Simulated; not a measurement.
# Pt4Si4Gd2, LDA: a self-consistent calculation at fixed positions

Program: an electronic-structure code (development build), plane waves with its own PAW datasets. The cell is a crystal's, with a point defect. It was generated, and needn't be a real material.

## Input

Lengths are in Å, energies in eV and positions fractional. Keys for the starting density, mixing and convergence are left out.

```yaml
crystal:
  lattice:
    - [4.275441, -0.022379, 0.014135]
    - [-0.022379, 4.255554, -0.004436]
    - [0.033159, -0.010406, 9.989424]
  atoms:
    - { symbol: Pt, position: [0.977147, 0.024514, 0.986] }
    - { symbol: Pt, position: [0.49624, 0.483803, 0.020464] }
    - { symbol: Si, position: [0.965021, 0.974258, 0.505195] }
    - { symbol: Si, position: [0.54821, 0.510145, 0.496859] }
    - { symbol: Si, position: [0.018039, 0.480007, 0.369635] }
    - { symbol: Pt, position: [0.46959, 0.985997, 0.623762] }
    - { symbol: Pt, position: [0.997533, 0.521543, 0.129153] }
    - { symbol: Si, position: [0.491569, 0.9978, 0.858414] }
    - { symbol: Gd, position: [0.051453, 0.526373, 0.755359] }
    - { symbol: Gd, position: [0.512246, 0.015991, 0.273686] }
kpoints:
  mp_grid: { grid: [4, 4, 2], shift: [0.5, 0.5, 0.5] }
magnetization:
  spin_polarized: false
scf:
  occupations: { method: fermi_dirac }
  lower_state_search: "off"
hamiltonian:
  pseudopotentials: { kind: paw }
  xc: lda
basis:
  ecutwfc: 420
```

## Result

- Free energy: -69662.0223 eV per cell, -6966.2022 eV per atom (its zero depends on the PAW datasets)
- Energy extrapolated to zero smearing: -69661.1373 eV per cell
- Valence electrons: 124
- k-points at the start of the run: 16
- Spin: not polarised

Electrons near each atom are the smooth valence density's integral over a sphere (radii in Å: Pt 1.40, Si 1.40, Gd 1.40). The spheres may overlap, only waves up to 11 Å⁻¹ are summed, and the values aren't ionic charges.

| Atom | Electrons |
|---|---|
| Pt 1 | 17.15 |
| Pt 2 | 17.22 |
| Si 3 | 3.59 |
| Si 4 | 3.58 |
| Si 5 | 3.62 |
| Pt 6 | 17.34 |
| Pt 7 | 17.43 |
| Si 8 | 3.63 |
| Gd 9 | 15.86 |
| Gd 10 | 15.84 |

Long-wave Fourier components of the smooth valence density, as its integral over the cell times exp(-iG·r), in electrons:

| h k l | d, Å | Re | Im |
|---|---|---|---|
| 0 0 1 | 9.989 | 24.4 | -0.72 |
| 0 0 2 | 4.995 | 4.64 | -20.7 |
| 1 0 0 | 4.275 | -0.47 | -3.26 |
| 0 1 0 | 4.255 | 0.09 | 0.68 |
| 1 0 1 | 3.940 | 24.9 | 8.35 |
| 1 0 -1 | 3.921 | 11.4 | -3.68 |
| 0 1 -1 | 3.918 | -15.1 | -2.46 |
| 0 1 1 | 3.912 | -21.3 | -3.42 |
| 0 0 3 | 3.330 | 22.4 | -1.76 |
| 1 0 2 | 3.259 | -2.68 | 6.99 |
| 0 1 -2 | 3.242 | -1.88 | -10.7 |
| 1 0 -2 | 3.237 | 1.77 | 2.61 |
| 0 1 2 | 3.236 | 4.09 | 3.79 |
| 1 -1 0 | 3.032 | -21.4 | 1.00 |

This state isn't known to be the ground state.
